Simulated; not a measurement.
# Y2S2, PBE: a self-consistent calculation at fixed positions

Program: an electronic-structure code (development build), plane waves with its own PAW datasets. The cell is strained, with displaced atoms. It was generated, and needn't be a real material.

## Input

Lengths are in Å, energies in eV and positions fractional. Keys for the starting density, mixing and convergence are left out.

```yaml
crystal:
  lattice:
    - [-2.86042, 5.537087, 2.807575]
    - [2.723493, -0.036531, 2.743709]
    - [2.691042, 2.685895, -0.004081]
  atoms:
    - { symbol: "Y", position: [0.172798, 0.805691, 0.512185] }
    - { symbol: "Y", position: [0.752969, 0.279415, 0.405621] }
    - { symbol: S, position: [0.023315, 0.083384, 0.927699] }
    - { symbol: S, position: [0.51237, 0.46362, 0.946953] }
kpoints:
  mp_grid: { grid: [3, 5, 6], shift: [0.0, 0.0, 0.5] }
magnetization:
  spin_polarized: false
scf:
  occupations: { method: fermi_dirac }
  lower_state_search: "off"
hamiltonian:
  pseudopotentials: { kind: paw }
  xc: pbe
basis:
  ecutwfc: 420
```

## Result

- Free energy: -9507.8111 eV per cell, -2376.9528 eV per atom (its zero depends on the PAW datasets)
- Energy extrapolated to zero smearing: -9507.7907 eV per cell
- Valence electrons: 34
- k-points at the start of the run: 45
- Spin: not polarised

Electrons near each atom are the smooth valence density's integral over a sphere (radii in Å: Y 1.40, S 1.32). The spheres may overlap, only waves up to 11 Å⁻¹ are summed, and the values aren't ionic charges.

| Atom | Electrons |
|---|---|
| Y 1 | 9.28 |
| Y 2 | 9.04 |
| S 3 | 5.81 |
| S 4 | 5.44 |

Long-wave Fourier components of the smooth valence density, as its integral over the cell times exp(-iG·r), in electrons:

| h k l | d, Å | Re | Im |
|---|---|---|---|
| 1 0 0 | 6.470 | 4.37 | 0.70 |
| 0 1 0 | 3.316 | 0.55 | -2.54 |
| 0 1 1 | 3.265 | -4.32 | -1.86 |
| 1 0 1 | 3.264 | 0.72 | 0.64 |
| 2 0 0 | 3.235 | -3.01 | -5.94 |
| 1 -1 0 | 3.185 | -3.77 | -5.01 |
| 0 0 1 | 3.135 | -4.82 | -0.43 |
| 1 1 1 | 3.129 | -5.33 | -1.75 |
| 1 1 0 | 2.761 | 13.5 | -1.40 |
| 1 -1 -1 | 2.740 | 11.1 | 0.27 |
| 2 0 1 | 2.735 | 11.4 | 6.90 |
| 2 -1 0 | 2.549 | -3.40 | -2.01 |
| 1 0 -1 | 2.520 | -4.81 | -0.23 |
| 2 1 1 | 2.513 | -0.55 | -1.73 |

This state isn't known to be the ground state.
